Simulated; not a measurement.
# Be8B4, r2SCAN: a self-consistent calculation at fixed positions

Program: an electronic-structure code (development build), plane waves with its own PAW datasets. The cell is a crystal's, with a point defect. It was generated, and needn't be a real material.

## Input

Lengths are in Å, energies in eV and positions fractional. Keys for the starting density, mixing and convergence are left out.

```yaml
crystal:
  lattice:
    - [-2.288546, 2.295309, 4.632954]
    - [2.290402, -2.29596, 4.634207]
    - [2.298659, 2.30482, 0.000301]
  atoms:
    - { symbol: Be, position: [0.122024, 0.130257, 0.510187] }
    - { symbol: Be, position: [0.115863, 0.635877, 0.00301] }
    - { symbol: Be, position: [0.61753, 0.116245, 0.000818] }
    - { symbol: Be, position: [0.634832, 0.61307, 0.535065] }
    - { symbol: B, position: [0.380492, 0.369452, 0.509619] }
    - { symbol: Be, position: [0.370182, 0.866691, 0.992588] }
    - { symbol: Be, position: [0.875509, 0.37089, 0.011052] }
    - { symbol: Be, position: [0.86969, 0.88164, 0.498628] }
    - { symbol: B, position: [0.002185, 0.994554, 0.019201] }
    - { symbol: B, position: [0.005518, 0.508058, 0.495185] }
    - { symbol: B, position: [0.496712, 0.993614, 0.495119] }
    - { symbol: Be, position: [0.490809, 0.50667, 0.015898] }
kpoints:
  mp_grid: { grid: [4, 4, 6], shift: [0.5, 0.5, 0.5] }
magnetization:
  spin_polarized: false
scf:
  occupations: { method: fermi_dirac, width: 0.0679 }
  lower_state_search: "off"
hamiltonian:
  pseudopotentials: { kind: paw }
  xc: r2scan
basis:
  ecutwfc: 500
```

## Result

- Free energy: -1370.2751 eV per cell, -114.1896 eV per atom (its zero depends on the PAW datasets)
- Energy extrapolated to zero smearing: -1370.2574 eV per cell
- Valence electrons: 28
- k-points at the start of the run: 48
- Spin: not polarised

Electrons near each atom are the smooth valence density's integral over a sphere (radii in Å: Be 1.31, B 1.15). The spheres may overlap, only waves up to 11 Å⁻¹ are summed, and the values aren't ionic charges.

| Atom | Electrons |
|---|---|
| Be 1 | 2.49 |
| Be 2 | 2.57 |
| Be 3 | 2.44 |
| Be 4 | 2.42 |
| B 5 | 2.73 |
| Be 6 | 2.56 |
| Be 7 | 2.44 |
| Be 8 | 2.59 |
| B 9 | 3.10 |
| B 10 | 3.08 |
| B 11 | 3.08 |
| Be 12 | 2.85 |

Long-wave Fourier components of the smooth valence density, as the integral over the cell of the density times exp(-iG·r), in electrons:

| h k l | d, Å | Re | Im |
|---|---|---|---|
| 0 1 0 | 5.314 | 0.40 | -0.31 |
| 1 0 0 | 5.312 | 0.34 | -0.75 |
| 1 1 0 | 4.634 | -0.87 | 1.01 |
| 0 0 1 | 3.255 | -1.55 | -0.13 |
| 1 -1 0 | 3.242 | -0.04 | -0.17 |
| 1 2 0 | 2.789 | 1.08 | -0.49 |
| 2 1 0 | 2.788 | 1.15 | -0.40 |
| 0 1 -1 | 2.778 | 1.22 | 0.78 |
| 1 0 1 | 2.778 | 1.21 | 0.11 |
| 0 1 1 | 2.773 | 1.16 | 0.41 |
| 1 0 -1 | 2.773 | 1.16 | 0.68 |
| 1 1 1 | 2.664 | 4.05 | -0.81 |
| 1 1 -1 | 2.663 | 3.85 | -0.61 |
| 0 2 0 | 2.657 | 3.88 | 0.72 |

This state isn't known to be the ground state.
